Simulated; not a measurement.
# Mg2Ti2Cl6, a composed functional: a self-consistent calculation at fixed positions

Program: an electronic-structure code (development build), plane waves with its own PAW datasets. The cell is a known structure type with other elements put in, at an estimated volume. It was generated, and needn't be a real material.

## Input

Lengths are in Å, energies in eV and positions fractional. Keys for the starting density, mixing and convergence are left out.

```yaml
crystal:
  lattice:
    - [6.536197, 0.0, 0.0]
    - [-3.268099, 5.660516, 0.0]
    - [-3.268099, 1.886839, 5.990896]
  atoms:
    - { symbol: Mg, position: [0.3557, 0.6443, 0.0671] }
    - { symbol: Mg, position: [0.6443, 0.3557, 0.9329] }
    - { symbol: Ti, position: [0.1451, 0.8549, 0.4353] }
    - { symbol: Ti, position: [0.8549, 0.1451, 0.5647] }
    - { symbol: Cl, position: [0.56226, 0.77511, 0.73905] }
    - { symbol: Cl, position: [0.22489, 0.0481, 0.73905] }
    - { symbol: Cl, position: [0.9519, 0.43774, 0.73905] }
    - { symbol: Cl, position: [0.43774, 0.22489, 0.26095] }
    - { symbol: Cl, position: [0.77511, 0.9519, 0.26095] }
    - { symbol: Cl, position: [0.0481, 0.56226, 0.26095] }
kpoints:
  mp_grid: { grid: [2, 2, 2], shift: [0, 0, 0] }
magnetization:
  spin_polarized: false
scf:
  occupations: { method: fermi_dirac }
hamiltonian:
  pseudopotentials: { kind: paw }
  xc: { exchange: pbe, correlation: pbe, exx: { coeff: 0.263 } }
basis:
  ecutwfc: 420
```

## Result

The hybrid ran on the mesh above. Its free energy and density were then corrected to a 4×4×3 mesh, by adding the change that a PBE run showed between the two meshes.

- Free energy: -15338.6895 eV per cell, -1533.8689 eV per atom (its zero depends on the PAW datasets)
- Valence electrons: 86
- k-points at the start of the run: 4
- Spin: not polarised

Electrons near each atom are the smooth valence density's integral over a sphere (radii in Å: Mg 1.40, Ti 1.40, Cl 1.28). The spheres may overlap, only waves up to 11 Å⁻¹ are summed, and the values aren't ionic charges.

| Atom | Electrons |
|---|---|
| Mg 1 | 8.75 |
| Mg 2 | 8.75 |
| Ti 3 | 10.86 |
| Ti 4 | 10.86 |
| Cl 5 | 6.30 |
| Cl 6 | 6.30 |
| Cl 7 | 6.30 |
| Cl 8 | 6.30 |
| Cl 9 | 6.30 |
| Cl 10 | 6.30 |

Long-wave Fourier components of the smooth valence density, as its integral over the cell times exp(-iG·r), in electrons:

| h k l | d, Å | Re | Im |
|---|---|---|---|
| 0 0 1 | 5.991 | -5.21 | 0.00 |
| 1 0 0 | 5.399 | 3.85 | 0.00 |
| 0 1 0 | 5.399 | 3.85 | 0.00 |
| 1 -1 -1 | 5.399 | 3.84 | 0.00 |
| 1 0 -1 | 4.790 | -12.1 | 0.00 |
| 0 1 1 | 4.790 | -12.1 | 0.00 |
| 1 -1 0 | 4.790 | -12.1 | 0.00 |
| 0 1 -1 | 3.519 | -24.9 | 0.00 |
| 1 0 1 | 3.519 | -24.9 | 0.00 |
| 1 -1 -2 | 3.519 | -24.9 | 0.00 |
| 1 1 0 | 3.268 | 19.1 | 0.00 |
| 2 -1 -1 | 3.268 | 19.1 | 0.00 |
| 1 -2 -1 | 3.268 | 19.1 | 0.00 |
| 0 1 2 | 3.034 | -0.78 | 0.00 |

This state isn't known to be the ground state.
